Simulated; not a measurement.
# PdSbPt, PBE: a self-consistent calculation at fixed positions

Program: an electronic-structure code (development build), plane waves with its own PAW datasets. The cell is a known structure type with other elements put in, then strained and with its atoms displaced. It was generated, and needn't be a real material.

## Input

Lengths are in Å, energies in eV and positions fractional. Keys for the starting density, mixing and convergence are left out.

```yaml
crystal:
  lattice:
    - [0.130379, 3.219706, 3.182147]
    - [3.322304, -0.005456, 3.317982]
    - [3.307602, 3.340838, 0.009247]
  atoms:
    - { symbol: Pd, position: [0.499049, 0.529925, 0.501494] }
    - { symbol: Sb, position: [0.957865, 0.97134, 0.028561] }
    - { symbol: Pt, position: [0.233952, 0.225041, 0.257799] }
kpoints:
  mp_grid: { grid: [5, 5, 5], shift: [0.5, 0.0, 0.5] }
magnetization:
  spin_polarized: false
scf:
  occupations: { method: fermi_dirac }
  lower_state_search: "off"
hamiltonian:
  pseudopotentials: { kind: paw }
  xc: pbe
basis:
  ecutwfc: 420
```

## Result

- Free energy: -25980.6309 eV per cell, -8660.2103 eV per atom (its zero depends on the PAW datasets)
- Energy extrapolated to zero smearing: -25980.5934 eV per cell
- Valence electrons: 51
- k-points at the start of the run: 63
- Spin: not polarised

Electrons near each atom are the smooth valence density's integral over a sphere (radii in Å: Pd 1.40, Sb 1.40, Pt 1.40). The spheres may overlap, only waves up to 11 Å⁻¹ are summed, and the values aren't ionic charges.

| Atom | Electrons |
|---|---|
| Pd 1 | 17.15 |
| Sb 2 | 12.97 |
| Pt 3 | 16.95 |

Long-wave Fourier components of the smooth valence density, as its integral over the cell times exp(-iG·r), in electrons:

| h k l | d, Å | Re | Im |
|---|---|---|---|
| 0 1 0 | 3.822 | -1.07 | -8.45 |
| 1 1 1 | 3.814 | -5.98 | 18.1 |
| 0 0 1 | 3.797 | -3.97 | -14.7 |
| 1 0 0 | 3.614 | -2.25 | -9.95 |
| 1 0 1 | 3.280 | 10.1 | 0.16 |
| 0 1 1 | 3.246 | 9.91 | -3.69 |
| 1 1 0 | 3.241 | 9.33 | -1.20 |
| 0 1 -1 | 2.353 | 23.6 | 2.50 |
| 1 1 2 | 2.350 | 24.1 | 0.07 |
| 1 2 1 | 2.348 | 22.5 | 2.52 |
| 1 -1 0 | 2.266 | 23.1 | 1.81 |
| 2 1 1 | 2.260 | 21.8 | 4.10 |
| 1 0 -1 | 2.243 | 22.3 | 4.11 |
| 1 0 2 | 2.008 | -1.61 | 5.88 |

This state isn't known to be the ground state.
